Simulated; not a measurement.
# Sn4Ni4Gd4, r2SCAN: a self-consistent calculation at fixed positions

Program: an electronic-structure code (development build), plane waves with its own PAW datasets. The cell is a known structure type with other elements put in, then strained and with its atoms displaced. It was generated, and needn't be a real material.

## Input

Lengths are in Å, energies in eV and positions fractional. Keys for the starting density, mixing and convergence are left out.

```yaml
crystal:
  lattice:
    - [6.9752, 0.03305, 0.017932]
    - [0.020994, 4.433697, -0.010441]
    - [0.01959, -0.017957, 7.565304]
  atoms:
    - { symbol: Sn, position: [0.297188, 0.252007, 0.420038] }
    - { symbol: Sn, position: [0.193203, 0.768313, 0.903976] }
    - { symbol: Sn, position: [0.799507, 0.26011, 0.082438] }
    - { symbol: Sn, position: [0.694966, 0.74389, 0.594604] }
    - { symbol: Ni, position: [0.186015, 0.256469, 0.095287] }
    - { symbol: Ni, position: [0.287543, 0.72265, 0.592325] }
    - { symbol: Ni, position: [0.697399, 0.255418, 0.415058] }
    - { symbol: Ni, position: [0.809483, 0.759463, 0.919594] }
    - { symbol: Gd, position: [0.998795, 0.240188, 0.698042] }
    - { symbol: Gd, position: [0.501775, 0.730327, 0.190878] }
    - { symbol: Gd, position: [0.5005, 0.24962, 0.800237] }
    - { symbol: Gd, position: [0.995369, 0.729394, 0.29711] }
kpoints:
  mp_grid: { grid: [3, 4, 3], shift: [0.5, 0.0, 0.0] }
magnetization:
  spin_polarized: false
scf:
  occupations: { method: fermi_dirac }
  lower_state_search: standard
hamiltonian:
  pseudopotentials: { kind: paw }
  xc: r2scan
basis:
  ecutwfc: 500
```

## Result

- Free energy: -84895.4209 eV per cell, -7074.6184 eV per atom (its zero depends on the PAW datasets)
- Energy extrapolated to zero smearing: -84895.1004 eV per cell
- Valence electrons: 200
- k-points at the start of the run: 19
- Spin: not polarised

Electrons near each atom are the smooth valence density's integral over a sphere (radii in Å: Sn 1.40, Ni 1.38, Gd 1.40). The spheres may overlap, only waves up to 11 Å⁻¹ are summed, and the values aren't ionic charges.

| Atom | Electrons |
|---|---|
| Sn 1 | 12.56 |
| Sn 2 | 12.60 |
| Sn 3 | 12.61 |
| Sn 4 | 12.54 |
| Ni 5 | 17.71 |
| Ni 6 | 17.80 |
| Ni 7 | 17.70 |
| Ni 8 | 17.80 |
| Gd 9 | 15.96 |
| Gd 10 | 15.90 |
| Gd 11 | 15.96 |
| Gd 12 | 15.94 |

Long-wave Fourier components of the smooth valence density, as its integral over the cell times exp(-iG·r), in electrons:

| h k l | d, Å | Re | Im |
|---|---|---|---|
| 0 0 1 | 7.565 | 0.89 | 1.38 |
| 1 0 0 | 6.975 | 3.69 | 0.54 |
| 1 0 1 | 5.141 | 13.2 | 1.54 |
| 1 0 -1 | 5.115 | 10.6 | 2.64 |
| 0 1 0 | 4.434 | -5.52 | -0.50 |
| 0 1 -1 | 3.833 | 8.30 | -1.92 |
| 0 1 1 | 3.817 | -1.56 | 6.51 |
| 0 0 2 | 3.783 | 4.44 | -3.70 |
| 1 1 0 | 3.758 | 2.17 | 2.47 |
| 1 -1 0 | 3.726 | 1.56 | 0.50 |
| 2 0 0 | 3.487 | -27.5 | -3.82 |
| 1 1 -1 | 3.367 | -14.1 | -6.40 |
| 1 1 1 | 3.364 | -19.5 | 1.04 |
| 1 -1 1 | 3.351 | 17.5 | -0.92 |

This state isn't known to be the ground state.
